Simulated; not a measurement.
# O2Rb2Zn, HSE06: a self-consistent calculation at fixed positions

Program: an electronic-structure code (development build), plane waves with its own PAW datasets. The cell is a known structure type with other elements put in, then strained and with its atoms displaced. It was generated, and needn't be a real material.

## Input

Lengths are in Å, energies in eV and positions fractional. Keys for the starting density, mixing and convergence are left out.

```yaml
crystal:
  lattice:
    - [-0.013554, 3.882974, -0.013721]
    - [4.517142, -0.013554, -0.020347]
    - [2.286749, 1.958281, -6.791631]
  atoms:
    - { symbol: O, position: [0.146997, 0.141166, 0.718305] }
    - { symbol: O, position: [0.87456, 0.848155, 0.285087] }
    - { symbol: Rb, position: [0.336512, 0.343742, 0.324397] }
    - { symbol: Rb, position: [0.669661, 0.6654, 0.673201] }
    - { symbol: Zn, position: [0.011092, 0.006914, 0.993599] }
kpoints:
  mp_grid: { grid: [3, 3, 2], shift: [0, 0, 0] }
magnetization:
  spin_polarized: false
scf:
  occupations: { method: fermi_dirac, width: 0.1 }
hamiltonian:
  pseudopotentials: { kind: paw }
  xc: hse06
basis:
  ecutwfc: 420
```

## Result

The hybrid ran on the mesh above. Its free energy and density were then corrected to a 5×4×3 mesh, by adding the change that a PBE run showed between the two meshes.

- Free energy: -10993.3945 eV per cell, -2198.6789 eV per atom (its zero depends on the PAW datasets)
- Valence electrons: 42
- k-points at the start of the run: 10
- Spin: not polarised

Electrons near each atom are the smooth valence density's integral over a sphere (radii in Å: O 0.95, Rb 1.40, Zn 1.40). The spheres may overlap, only waves up to 11 Å⁻¹ are summed, and the values aren't ionic charges.

| Atom | Electrons |
|---|---|
| O 1 | 5.58 |
| O 2 | 5.54 |
| Rb 3 | 7.50 |
| Rb 4 | 7.51 |
| Zn 5 | 11.45 |

Long-wave Fourier components of the smooth valence density, as its integral over the cell times exp(-iG·r), in electrons:

| h k l | d, Å | Re | Im |
|---|---|---|---|
| 0 0 1 | 6.774 | 1.51 | 0.39 |
| 0 1 1 | 4.298 | 10.9 | 0.26 |
| 0 1 0 | 4.273 | 10.2 | -0.02 |
| 1 0 1 | 3.740 | 9.77 | -0.69 |
| 1 0 0 | 3.726 | 10.7 | -1.00 |
| 0 0 2 | 3.387 | -6.20 | 0.82 |
| 0 1 2 | 3.209 | 9.33 | 0.10 |
| 0 1 -1 | 3.178 | 8.94 | -1.41 |
| 1 0 2 | 2.955 | 8.36 | 0.77 |
| 1 -1 0 | 2.954 | 25.5 | -1.05 |
| 1 1 1 | 2.935 | 25.4 | -1.34 |
| 1 0 -1 | 2.934 | 8.55 | -0.69 |
| 1 -1 -1 | 2.709 | 3.21 | -0.44 |
| 1 -1 1 | 2.707 | 2.63 | 0.32 |

This state isn't known to be the ground state.
